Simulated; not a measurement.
# S4MgTl, a composed functional: a self-consistent calculation at fixed positions

Program: an electronic-structure code (development build), plane waves with its own PAW datasets. The cell is a known structure type with other elements put in, at an estimated volume. It was generated, and needn't be a real material.

## Input

Lengths are in Å, energies in eV and positions fractional. Keys for the starting density, mixing and convergence are left out.

```yaml
crystal:
  lattice:
    - [0.0, 3.889952, 3.889952]
    - [3.889952, 0.0, 3.889952]
    - [3.889952, 3.889952, 0.0]
  atoms:
    - { symbol: S, position: [0.625, 0.625, 0.625] }
    - { symbol: S, position: [0.125, 0.625, 0.625] }
    - { symbol: S, position: [0.625, 0.625, 0.125] }
    - { symbol: S, position: [0.625, 0.125, 0.625] }
    - { symbol: Mg, position: [0.0, 0.0, 0.0] }
    - { symbol: Tl, position: [0.25, 0.25, 0.25] }
kpoints:
  mp_grid: { grid: [4, 4, 4], shift: [0.0, 0.0, 0.0] }
magnetization:
  spin_polarized: false
scf:
  occupations: { method: methfessel_paxton, width: 0.0658 }
  lower_state_search: "off"
hamiltonian:
  pseudopotentials: { kind: paw }
  xc: { exchange: r2scan, correlation: pbesol }
total_charge: 2
basis:
  ecutwfc: 500
```

## Result

- Free energy: -17048.3087 eV per cell, -2841.3848 eV per atom (its zero depends on the PAW datasets)
- Energy extrapolated to zero smearing: -17048.3065 eV per cell
- Valence electrons: 45
- k-points at the start of the run: 8
- Spin: not polarised

Electrons near each atom are the smooth valence density's integral over a sphere (radii in Å: S 1.32, Mg 1.40, Tl 1.40). The spheres may overlap, only waves up to 11 Å⁻¹ are summed, and the values aren't ionic charges.

| Atom | Electrons |
|---|---|
| S 1 | 4.89 |
| S 2 | 4.89 |
| S 3 | 4.89 |
| S 4 | 4.89 |
| Mg 5 | 8.26 |
| Tl 6 | 11.10 |

Long-wave Fourier components of the smooth valence density, as its integral over the cell times exp(-iG·r), in electrons:

| h k l | d, Å | Re | Im |
|---|---|---|---|
| 0 0 1 | 4.492 | 2.25 | -3.80 |
| 0 1 0 | 4.492 | 2.25 | -3.80 |
| 1 0 0 | 4.492 | 2.25 | -3.80 |
| 1 1 1 | 4.492 | 2.25 | 3.80 |
| 0 1 1 | 3.890 | -1.11 | 0.00 |
| 1 0 1 | 3.890 | -1.11 | 0.00 |
| 1 1 0 | 3.890 | -1.11 | 0.00 |
| 0 1 -1 | 2.751 | 12.8 | 0.00 |
| 1 0 -1 | 2.751 | 12.8 | 0.00 |
| 1 1 2 | 2.751 | 12.8 | 0.00 |
| 1 2 1 | 2.751 | 12.8 | 0.00 |
| 1 -1 0 | 2.751 | 12.8 | 0.00 |
| 2 1 1 | 2.751 | 12.8 | 0.00 |
| 0 1 2 | 2.346 | 8.34 | 7.18 |

This state isn't known to be the ground state.
